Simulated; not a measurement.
# FTe, r2SCAN: a self-consistent calculation at fixed positions

Program: an electronic-structure code (development build), plane waves with its own PAW datasets. The system is an isolated atom, molecule or cluster in a periodic box.

## Input

Lengths are in Å, energies in eV and positions fractional. Keys for the starting density, mixing and convergence are left out.

```yaml
crystal:
  lattice:
    - [11.812218, 0.0, 0.0]
    - [0.0, 11.282775, 0.0]
    - [0.0, 0.0, 11.438071]
  atoms:
    - { symbol: F, position: [0.807509, 0.327022, 0.148472] }
    - { symbol: Te, position: [0.972426, 0.397104, 0.273315] }
kpoints:
  mp_grid: { grid: [1, 1, 1], shift: [0.0, 0.0, 0.0] }
magnetization:
  spin_polarized: false
scf:
  occupations: { method: fermi_dirac }
  lower_state_search: "off"
hamiltonian:
  pseudopotentials: { kind: paw }
  xc: r2scan
basis:
  ecutwfc: 500
```

## Result

- Free energy: -7800.1898 eV per cell, -3900.0949 eV per atom (its zero depends on the PAW datasets)
- Energy extrapolated to zero smearing: -7800.0772 eV per cell
- Valence electrons: 23
- k-points at the start of the run: 1
- Spin: not polarised

Electrons near each atom are the smooth valence density's integral over a sphere (radii in Å: F 0.96, Te 1.40). The spheres may overlap, only waves up to 11 Å⁻¹ are summed, and the values aren't ionic charges.

| Atom | Electrons |
|---|---|
| F 1 | 6.50 |
| Te 2 | 13.67 |

Long-wave Fourier components of the smooth valence density, as its integral over the cell times exp(-iG·r), in electrons:

| h k l | d, Å | Re | Im |
|---|---|---|---|
| 1 0 0 | 11.812 | 17.4 | 9.33 |
| 0 0 1 | 11.438 | 2.10 | -20.6 |
| 0 1 0 | 11.283 | -15.3 | -15.4 |
| 1 0 1 | 8.217 | 7.17 | -12.5 |
| 1 0 -1 | 8.217 | -8.31 | 19.5 |
| 1 1 0 | 8.159 | -5.16 | -15.8 |
| 1 -1 0 | 8.159 | -19.7 | 5.67 |
| 0 1 1 | 8.033 | -13.8 | 11.5 |
| 0 1 -1 | 8.033 | 13.2 | -16.3 |
| 1 1 1 | 6.642 | -10.1 | 4.14 |
| 1 1 -1 | 6.642 | 18.2 | -7.20 |
| 1 -1 1 | 6.642 | 3.26 | 16.2 |
| 1 -1 -1 | 6.642 | -7.79 | -19.0 |
| 2 0 0 | 5.906 | 7.56 | 9.04 |

This state isn't known to be the ground state.
